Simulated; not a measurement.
# NdS4O4, PBE: a self-consistent calculation at fixed positions

Program: an electronic-structure code (development build), plane waves with its own PAW datasets. The system is an isolated atom, molecule or cluster in a periodic box.

## Input

Lengths are in Å, energies in eV and positions fractional. Keys for the starting density, mixing and convergence are left out.

```yaml
crystal:
  lattice:
    - [11.20039, 0.0, 0.0]
    - [0.0, 11.20039, 0.0]
    - [0.0, 0.0, 11.20039]
  atoms:
    - { symbol: Nd, position: [0.5, 0.5, 0.5], spin: 3 }
    - { symbol: S, position: [0.328144842, 0.328144842, 0.576884231] }
    - { symbol: O, position: [0.328144842, 0.5, 0.35807414] }
    - { symbol: O, position: [0.5, 0.328144842, 0.35807414] }
    - { symbol: S, position: [0.671855158, 0.328144842, 0.576884231] }
    - { symbol: O, position: [0.671855158, 0.5, 0.35807414] }
    - { symbol: S, position: [0.328144842, 0.671855158, 0.576884231] }
    - { symbol: O, position: [0.5, 0.671855158, 0.35807414] }
    - { symbol: S, position: [0.671855158, 0.671855158, 0.576884231] }
kpoints:
  mp_grid: { grid: [1, 1, 1], shift: [0.0, 0.0, 0.0] }
magnetization:
  spin_polarized: true
scf:
  occupations: { method: fermi_dirac }
hamiltonian:
  pseudopotentials: { kind: paw }
  xc: pbe
basis:
  ecutwfc: 420
```

## Result

- Free energy: -13189.5735 eV per cell, -1465.5082 eV per atom (its zero depends on the PAW datasets)
- Energy extrapolated to zero smearing: -13189.4422 eV per cell
- Valence electrons: 62
- k-points at the start of the run: 1
- Spin: collinear
- Total spin moment of the cell: about -10.0 μB

Electrons near each atom are the smooth valence density's integral over a sphere (radii in Å: Nd 1.40, S 1.32, O 0.95). The spheres may overlap, only waves up to 11 Å⁻¹ are summed, and the values aren't ionic charges. The spin moments are the program's own, from other spheres that don't overlap.

| Atom | Electrons | Spin moment, μB |
|---|---|---|
| Nd 1 | 11.46 | 2.78 |
| S 2 | 4.81 | -1.32 |
| O 3 | 5.15 | -1.49 |
| O 4 | 5.15 | -1.49 |
| S 5 | 4.81 | -1.32 |
| O 6 | 5.15 | -1.49 |
| S 7 | 4.81 | -1.32 |
| O 8 | 5.15 | -1.49 |
| S 9 | 4.81 | -1.32 |

Long-wave Fourier components of the smooth valence density, as its integral over the cell times exp(-iG·r), in electrons:

| h k l | d, Å | Re | Im |
|---|---|---|---|
| 0 0 1 | 11.200 | -47.6 | -8.17 |
| 0 1 0 | 11.200 | -40.8 | 0.00 |
| 1 0 0 | 11.200 | -40.8 | 0.00 |
| 0 1 1 | 7.920 | 31.5 | 8.70 |
| 0 1 -1 | 7.920 | 31.5 | -8.70 |
| 1 0 1 | 7.920 | 31.5 | 8.70 |
| 1 0 -1 | 7.920 | 31.5 | -8.70 |
| 1 1 0 | 7.920 | 27.6 | 0.00 |
| 1 -1 0 | 7.920 | 27.6 | 0.00 |
| 1 1 1 | 6.466 | -21.9 | -6.23 |
| 1 1 -1 | 6.466 | -21.9 | 6.23 |
| 1 -1 1 | 6.466 | -21.9 | -6.23 |
| 1 -1 -1 | 6.466 | -21.9 | 6.23 |
| 0 0 2 | 5.600 | 16.7 | 6.12 |

This state isn't known to be the ground state.
